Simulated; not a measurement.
# SrWSn3, a composed functional: a self-consistent calculation at fixed positions

Program: an electronic-structure code (development build), plane waves with its own PAW datasets. The cell is a known structure type with other elements put in, at an estimated volume. It was generated, and needn't be a real material.

## Input

Lengths are in Å, energies in eV and positions fractional. Keys for the starting density, mixing and convergence are left out.

```yaml
crystal:
  lattice:
    - [0.0, 4.79289794, 0.0]
    - [4.79289794, 0.0, 0.0]
    - [2.39644897, 2.39644897, -5.61839705]
  atoms:
    - { symbol: Sr, position: [0.0, 0.0, 0.0] }
    - { symbol: W, position: [0.642, 0.642, 0.716] }
    - { symbol: Sn, position: [0.745, 0.245, 0.51] }
    - { symbol: Sn, position: [0.245, 0.745, 0.51] }
    - { symbol: Sn, position: [0.409, 0.409, 0.182] }
kpoints:
  mp_grid: { grid: [4, 4, 3], shift: [0.0, 0.0, 0.0] }
magnetization:
  spin_polarized: false
scf:
  occupations: { method: methfessel_paxton, width: 0.0569 }
  lower_state_search: "off"
hamiltonian:
  pseudopotentials: { kind: paw }
  xc:
    exchange: { pbe: { weight: 1.0, kappa: 0.511, mu: 0.2059 } }
    correlation: lyp
basis:
  ecutwfc: 420
```

## Result

- Free energy: -31870.9604 eV per cell, -6374.1921 eV per atom (its zero depends on the PAW datasets)
- Energy extrapolated to zero smearing: -31870.9602 eV per cell
- Valence electrons: 66
- k-points at the start of the run: 17
- Spin: not polarised

Electrons near each atom are the smooth valence density's integral over a sphere (radii in Å: Sr 1.40, W 1.40, Sn 1.40). The spheres may overlap, only waves up to 11 Å⁻¹ are summed, and the values aren't ionic charges.

| Atom | Electrons |
|---|---|
| Sr 1 | 8.02 |
| W 2 | 12.55 |
| Sn 3 | 12.47 |
| Sn 4 | 12.47 |
| Sn 5 | 12.47 |

Long-wave Fourier components of the smooth valence density, as its integral over the cell times exp(-iG·r), in electrons:

| h k l | d, Å | Re | Im |
|---|---|---|---|
| 0 0 1 | 5.618 | -13.4 | 2.11 |
| 0 1 0 | 4.409 | -8.81 | 2.29 |
| 0 1 1 | 4.409 | -8.82 | -2.27 |
| 1 0 0 | 4.409 | -8.81 | 2.29 |
| 1 0 1 | 4.409 | -8.82 | -2.27 |
| 1 1 1 | 3.389 | 4.55 | 0.00 |
| 1 -1 0 | 3.389 | 4.57 | 0.00 |
| 0 1 2 | 2.951 | 12.2 | 4.81 |
| 0 1 -1 | 2.951 | 12.2 | -4.82 |
| 1 0 2 | 2.951 | 12.2 | 4.81 |
| 1 0 -1 | 2.951 | 12.2 | -4.82 |
| 1 1 0 | 2.902 | 22.0 | 1.35 |
| 1 1 2 | 2.902 | 22.0 | -1.34 |
| 1 -1 1 | 2.902 | 22.0 | -1.34 |

This state isn't known to be the ground state.
